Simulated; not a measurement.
# N2Li6, PBE: a self-consistent calculation at fixed positions

Program: an electronic-structure code (development build), plane waves with its own PAW datasets. The cell is strained, with displaced atoms. It was generated, and needn't be a real material.

## Input

Lengths are in Å, energies in eV and positions fractional. Keys for the starting density, mixing and convergence are left out.

```yaml
crystal:
  lattice:
    - [1.822344, 3.18607, -3.84597]
    - [-1.837238, 3.193311, -0.001119]
    - [1.852495, 3.200761, 3.87241]
  atoms:
    - { symbol: "N", position: [0.011192, 0.000104, 0.990409] }
    - { symbol: "N", position: [0.508937, 0.985475, 0.502124] }
    - { symbol: Li, position: [0.227156, 0.982096, 0.756552] }
    - { symbol: Li, position: [0.747959, 0.988641, 0.250265] }
    - { symbol: Li, position: [0.162706, 0.33331, 0.148147] }
    - { symbol: Li, position: [0.633888, 0.342957, 0.650928] }
    - { symbol: Li, position: [0.306095, 0.673679, 0.328501] }
    - { symbol: Li, position: [0.814577, 0.656995, 0.852852] }
kpoints:
  mp_grid: { grid: [4, 6, 4], shift: [0.5, 0.0, 0.0] }
magnetization:
  spin_polarized: false
scf:
  occupations: { method: fermi_dirac }
  lower_state_search: "off"
hamiltonian:
  pseudopotentials: { kind: paw }
  xc: pbe
basis:
  ecutwfc: 420
```

## Result

- Free energy: -1998.8805 eV per cell, -249.8601 eV per atom (its zero depends on the PAW datasets)
- Energy extrapolated to zero smearing: -1998.8804 eV per cell
- Valence electrons: 28
- k-points at the start of the run: 48
- Spin: not polarised

Electrons near each atom are the smooth valence density's integral over a sphere (radii in Å: N 1.02, Li 1.40). The spheres may overlap, only waves up to 11 Å⁻¹ are summed, and the values aren't ionic charges.

| Atom | Electrons |
|---|---|
| N 1 | 4.78 |
| N 2 | 4.73 |
| Li 3 | 3.59 |
| Li 4 | 3.29 |
| Li 5 | 3.27 |
| Li 6 | 3.29 |
| Li 7 | 3.26 |
| Li 8 | 3.24 |

Long-wave Fourier components of the smooth valence density, as the integral over the cell of the density times exp(-iG·r), in electrons:

| h k l | d, Å | Re | Im |
|---|---|---|---|
| 0 0 1 | 4.934 | 0.42 | 0.18 |
| 1 0 0 | 4.892 | 0.09 | -0.35 |
| 1 0 -1 | 3.859 | 12.9 | -0.36 |
| 1 1 0 | 3.326 | 0.34 | -0.23 |
| 0 1 1 | 3.324 | 0.04 | -0.12 |
| 1 1 1 | 3.193 | 7.32 | -0.03 |
| 1 0 1 | 3.185 | 8.05 | -0.66 |
| 0 1 0 | 3.185 | 7.43 | 0.74 |
| 0 0 2 | 2.467 | -0.19 | 0.21 |
| 0 1 2 | 2.465 | -1.89 | 0.15 |
| 1 1 -1 | 2.462 | -1.67 | -1.22 |
| 2 1 0 | 2.456 | -0.64 | -2.07 |
| 1 -1 -1 | 2.451 | -0.75 | -1.12 |
| 2 0 0 | 2.446 | -1.16 | -2.09 |

This state isn't known to be the ground state.
